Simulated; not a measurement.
# Lu, a composed functional: a self-consistent calculation at fixed positions

Program: an electronic-structure code (development build), plane waves with its own PAW datasets. The cell is a known structure type with other elements put in, at an estimated volume. It was generated, and needn't be a real material.

## Input

Lengths are in Å, energies in eV and positions fractional. Keys for the starting density, mixing and convergence are left out.

```yaml
crystal:
  lattice:
    - [0.0, 2.252011, 2.252011]
    - [2.252011, 0.0, 2.252011]
    - [2.252011, 2.252011, 0.0]
  atoms:
    - { symbol: Lu, position: [0.0, 0.0, 0.0] }
kpoints:
  mp_grid: { grid: [4, 4, 4], shift: [0, 0, 0] }
magnetization:
  spin_polarized: false
scf:
  occupations: { method: methfessel_paxton, width: 0.0475 }
hamiltonian:
  pseudopotentials: { kind: paw }
  xc: { preset: r2scan0, exx: 0.115 }
basis:
  ecutwfc: 500
```

## Result

The hybrid ran on the mesh above. Its free energy and density were then corrected to a 7×7×7 mesh, by adding the change that an r2SCAN run showed between the two meshes.

- Free energy: -14741.1260 eV per cell, -14741.1260 eV per atom (its zero depends on the PAW datasets)
- Valence electrons: 25
- k-points at the start of the run: 8
- Spin: not polarised

Electrons near each atom are the smooth valence density's integral over a sphere (radii in Å: Lu 1.40). The spheres may overlap, only waves up to 11 Å⁻¹ are summed, and the values aren't ionic charges.

| Atom | Electrons |
|---|---|
| Lu 1 | 23.17 |

Long-wave Fourier components of the smooth valence density, as its integral over the cell times exp(-iG·r), in electrons:

| h k l | d, Å | Re | Im |
|---|---|---|---|
| 0 0 1 | 2.600 | 15.7 | 0.00 |
| 0 1 0 | 2.600 | 15.7 | 0.00 |
| 1 0 0 | 2.600 | 15.7 | 0.00 |
| 1 1 1 | 2.600 | 15.7 | 0.00 |
| 0 1 1 | 2.252 | 14.1 | 0.00 |
| 1 0 1 | 2.252 | 14.1 | 0.00 |
| 1 1 0 | 2.252 | 14.1 | 0.00 |
| 1 2 1 | 1.592 | 9.47 | 0.00 |
| 2 1 1 | 1.592 | 9.47 | 0.00 |
| 0 1 -1 | 1.592 | 9.47 | 0.00 |
| 1 0 -1 | 1.592 | 9.47 | 0.00 |
| 1 1 2 | 1.592 | 9.47 | 0.00 |
| 1 -1 0 | 1.592 | 9.47 | 0.00 |
| 0 1 2 | 1.358 | 7.10 | 0.00 |

This state isn't known to be the ground state.
